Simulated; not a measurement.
# Rh4Y2, r2SCAN with spin-orbit coupling: a self-consistent calculation at fixed positions

Program: an electronic-structure code (development build), plane waves with its own PAW datasets. The cell is strained, with displaced atoms. It was generated, and needn't be a real material.

## Input

Lengths are in Å, energies in eV and positions fractional. Keys for the starting density, mixing and convergence are left out.

```yaml
crystal:
  lattice:
    - [-0.010587, 3.84877, 3.851022]
    - [3.795157, 0.013483, 3.826953]
    - [3.828221, 3.857764, -0.019581]
  atoms:
    - { symbol: Rh, position: [0.607114, 0.616481, 0.644176] }
    - { symbol: Rh, position: [0.177922, 0.606581, 0.617452] }
    - { symbol: Rh, position: [0.627549, 0.582058, 0.13314] }
    - { symbol: Rh, position: [0.656914, 0.085312, 0.644683] }
    - { symbol: "Y", position: [0.069324, 0.052841, 0.926898] }
    - { symbol: "Y", position: [0.227909, 0.270861, 0.271568] }
kpoints:
  mp_grid: { grid: [4, 4, 4], shift: [0.5, 0.0, 0.0] }
magnetization:
  noncollinear: true
  spin_orbit: true
scf:
  occupations: { method: fermi_dirac }
hamiltonian:
  pseudopotentials: { kind: paw_fr }
  xc: r2scan
basis:
  ecutwfc: 500
```

## Result

- Free energy: -33347.0918 eV per cell, -5557.8486 eV per atom (its zero depends on the PAW datasets)
- Energy extrapolated to zero smearing: -33347.0152 eV per cell
- Valence electrons: 90
- k-points at the start of the run: 32
- Spin: spinor wavefunctions, with every site's spin moment under 0.01 μB

Electrons near each atom are the smooth valence density's integral over a sphere (radii in Å: Rh 1.40, Y 1.40). The spheres may overlap, only waves up to 11 Å⁻¹ are summed, and the values aren't ionic charges.

| Atom | Electrons |
|---|---|
| Rh 1 | 16.37 |
| Rh 2 | 16.41 |
| Rh 3 | 16.31 |
| Rh 4 | 16.30 |
| Y 5 | 8.96 |
| Y 6 | 8.88 |

Long-wave Fourier components of the smooth valence density, as its integral over the cell times exp(-iG·r), in electrons:

| h k l | d, Å | Re | Im |
|---|---|---|---|
| 0 0 1 | 4.455 | -12.1 | 16.5 |
| 1 0 0 | 4.441 | -14.0 | 6.94 |
| 1 1 1 | 4.424 | -11.7 | -13.0 |
| 0 1 0 | 4.404 | -14.9 | 7.47 |
| 1 1 0 | 3.849 | 5.52 | -4.42 |
| 1 0 1 | 3.846 | 0.29 | 0.27 |
| 0 1 1 | 3.817 | -2.94 | 2.39 |
| 1 0 -1 | 2.726 | 7.59 | 2.44 |
| 2 1 1 | 2.722 | 8.65 | -0.77 |
| 0 1 -1 | 2.719 | 8.75 | -7.62 |
| 1 1 2 | 2.717 | 8.76 | -4.37 |
| 1 -1 0 | 2.701 | 10.4 | 7.10 |
| 1 2 1 | 2.695 | 7.06 | -2.65 |
| 1 1 -1 | 2.327 | 12.7 | -18.9 |

This state isn't known to be the ground state.
